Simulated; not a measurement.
# F4Se4Y4, PBE: a self-consistent calculation at fixed positions

Program: an electronic-structure code (development build), plane waves with its own PAW datasets. The cell is a crystal's, with a point defect. It was generated, and needn't be a real material.

## Input

Lengths are in Å, energies in eV and positions fractional. Keys for the starting density, mixing and convergence are left out.

```yaml
crystal:
  lattice:
    - [9.665025, -0.092344, -0.088229]
    - [-0.058824, 6.405603, 0.107808]
    - [-0.036317, 0.069664, 4.14741]
  atoms:
    - { symbol: F, position: [0.439185, 0.258, 0.221953] }
    - { symbol: Se, position: [0.577328, 0.774029, 0.743942] }
    - { symbol: Se, position: [0.919225, 0.243517, 0.261106] }
    - { symbol: Se, position: [0.088143, 0.756586, 0.746577] }
    - { symbol: "Y", position: [0.140801, 0.084707, 0.248546] }
    - { symbol: "Y", position: [0.844666, 0.955366, 0.766319] }
    - { symbol: "Y", position: [0.638076, 0.478828, 0.299313] }
    - { symbol: "Y", position: [0.32354, 0.566783, 0.709033] }
    - { symbol: F, position: [0.477457, 0.091778, 0.717775] }
    - { symbol: F, position: [0.514616, 0.908773, 0.242122] }
    - { symbol: Se, position: [0.974022, 0.429044, 0.752957] }
    - { symbol: F, position: [0.034835, 0.576446, 0.199663] }
kpoints:
  mp_grid: { grid: [2, 3, 4], shift: [0.5, 0.0, 0.5] }
magnetization:
  spin_polarized: false
scf:
  occupations: { method: fermi_dirac }
  lower_state_search: "off"
hamiltonian:
  pseudopotentials: { kind: paw }
  xc: pbe
basis:
  ecutwfc: 420
```

## Result

- Free energy: -40504.0194 eV per cell, -3375.3349 eV per atom (its zero depends on the PAW datasets)
- Energy extrapolated to zero smearing: -40503.8965 eV per cell
- Valence electrons: 136
- k-points at the start of the run: 12
- Spin: not polarised

Electrons near each atom are the smooth valence density's integral over a sphere (radii in Å: F 0.96, Se 1.40, Y 1.40). The spheres may overlap, only waves up to 11 Å⁻¹ are summed, and the values aren't ionic charges.

| Atom | Electrons |
|---|---|
| F 1 | 6.60 |
| Se 2 | 15.07 |
| Se 3 | 15.51 |
| Se 4 | 15.37 |
| Y 5 | 8.97 |
| Y 6 | 8.93 |
| Y 7 | 8.74 |
| Y 8 | 8.79 |
| F 9 | 6.60 |
| F 10 | 6.62 |
| Se 11 | 15.23 |
| F 12 | 6.72 |

Long-wave Fourier components of the smooth valence density, as the integral over the cell of the density times exp(-iG·r), in electrons:

| h k l | d, Å | Re | Im |
|---|---|---|---|
| 1 0 0 | 9.663 | 15.6 | 3.84 |
| 0 1 0 | 6.402 | -5.12 | 4.98 |
| 1 -1 0 | 5.383 | -16.6 | 13.1 |
| 1 1 0 | 5.293 | -7.26 | -10.0 |
| 2 0 0 | 4.831 | 46.6 | -7.05 |
| 0 0 1 | 4.145 | -2.49 | 13.7 |
| 2 -1 0 | 3.891 | -35.5 | 2.23 |
| 1 0 -1 | 3.834 | 1.26 | -2.31 |
| 2 1 0 | 3.823 | 30.0 | -3.17 |
| 1 0 1 | 3.786 | 6.25 | 1.13 |
| 0 1 1 | 3.534 | -34.2 | -2.57 |
| 0 1 -1 | 3.428 | 35.9 | 3.25 |
| 1 -1 -1 | 3.346 | 7.82 | 7.31 |
| 1 1 1 | 3.292 | -21.5 | -5.73 |

This state isn't known to be the ground state.
